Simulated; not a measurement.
# Bi4As4O16, a composed functional: a self-consistent calculation at fixed positions

Program: an electronic-structure code (development build), plane waves with its own PAW datasets. The cell is a slab in vacuum. It was generated, and needn't be a real material.

## Input

Lengths are in Å, energies in eV and positions fractional. Keys for the starting density, mixing and convergence are left out.

```yaml
crystal:
  lattice:
    - [5.187577, 0.0, 0.0]
    - [2.288127, 6.482688, 0.0]
    - [0.0, 0.0, 18.357073]
  atoms:
    - { symbol: Bi, position: [0.410094, 0.130582, 0.100507] }
    - { symbol: Bi, position: [0.262784, 0.434456, 0.356195] }
    - { symbol: Bi, position: [0.69945, 0.546608, 0.040466] }
    - { symbol: Bi, position: [0.517168, 0.853005, 0.288087] }
    - { symbol: As, position: [0.858253, 0.255673, 0.23043] }
    - { symbol: As, position: [0.644256, 0.55801, 0.474168] }
    - { symbol: As, position: [0.138969, 0.679873, 0.165931] }
    - { symbol: As, position: [0.937365, 0.987851, 0.416057] }
    - { symbol: O, position: [0.062313, 0.185176, 0.018337] }
    - { symbol: O, position: [0.872496, 0.458134, 0.263785] }
    - { symbol: O, position: [0.300276, 0.785027, 0.112855] }
    - { symbol: O, position: [0.105341, 0.07435, 0.359941] }
    - { symbol: O, position: [0.644849, 0.345727, 0.149776] }
    - { symbol: O, position: [0.501362, 0.635353, 0.406258] }
    - { symbol: O, position: [0.812294, 0.885711, 0.18769] }
    - { symbol: O, position: [0.622406, 0.167889, 0.430044] }
    - { symbol: O, position: [0.085956, 0.502381, 0.133408] }
    - { symbol: O, position: [0.901012, 0.789727, 0.385533] }
    - { symbol: O, position: [0.855875, 0.874987, 0.038694] }
    - { symbol: O, position: [0.656627, 0.178828, 0.28526] }
    - { symbol: O, position: [0.290753, 0.648427, 0.2336] }
    - { symbol: O, position: [0.128643, 0.921855, 0.492607] }
    - { symbol: O, position: [0.148282, 0.093565, 0.207035] }
    - { symbol: O, position: [0.966541, 0.393673, 0.461546] }
kpoints:
  mp_grid: { grid: [4, 3, 1], shift: [0.5, 0.5, 0.0] }
magnetization:
  spin_polarized: false
scf:
  occupations: { method: fermi_dirac, width: 0.0218 }
  lower_state_search: "off"
hamiltonian:
  pseudopotentials: { kind: paw }
  xc: { exchange: pbe, correlation: lda }
basis:
  ecutwfc: 420
```

## Result

- Free energy: -78729.4499 eV per cell, -3280.3937 eV per atom (its zero depends on the PAW datasets)
- Energy extrapolated to zero smearing: -78729.4211 eV per cell
- Valence electrons: 216
- k-points at the start of the run: 6
- Spin: not polarised

Electrons near each atom are the smooth valence density's integral over a sphere (radii in Å: Bi 1.40, As 1.40, O 0.95). The spheres may overlap, only waves up to 11 Å⁻¹ are summed, and the values aren't ionic charges.

| Atom | Electrons |
|---|---|
| Bi 1 | 12.47 |
| Bi 2 | 12.40 |
| Bi 3 | 12.39 |
| Bi 4 | 12.42 |
| As 5 | 17.46 |
| As 6 | 16.22 |
| As 7 | 18.97 |
| As 8 | 17.80 |
| O 9 | 5.41 |
| O 10 | 5.99 |
| O 11 | 5.88 |
| O 12 | 5.91 |
| O 13 | 5.70 |
| O 14 | 6.17 |
| O 15 | 5.67 |
| O 16 | 5.72 |
| O 17 | 6.16 |
| O 18 | 6.00 |
| O 19 | 5.32 |
| O 20 | 5.83 |
| O 21 | 6.23 |
| O 22 | 5.63 |
| O 23 | 5.90 |
| O 24 | 5.69 |

Long-wave Fourier components of the smooth valence density, as its integral over the cell times exp(-iG·r), in electrons:

| h k l | d, Å | Re | Im |
|---|---|---|---|
| 0 0 1 | 18.357 | -8.70 | -135 |
| 0 0 2 | 9.178 | 0.68 | -0.59 |
| 0 1 0 | 6.483 | -4.91 | 3.50 |
| 0 0 3 | 6.119 | -16.8 | -40.3 |
| 0 1 1 | 6.113 | -2.18 | -2.49 |
| 0 1 -1 | 6.113 | -1.57 | -2.47 |
| 0 1 2 | 5.295 | -2.33 | 12.8 |
| 0 1 -2 | 5.295 | -8.16 | -0.56 |
| 1 0 0 | 4.892 | 16.1 | 12.5 |
| 1 1 0 | 4.736 | 22.9 | -11.5 |
| 1 0 1 | 4.727 | -1.18 | -18.1 |
| 1 0 -1 | 4.727 | -2.49 | 1.33 |
| 0 0 4 | 4.589 | 3.78 | 20.4 |
| 1 1 1 | 4.585 | -13.8 | -11.0 |

This state isn't known to be the ground state.
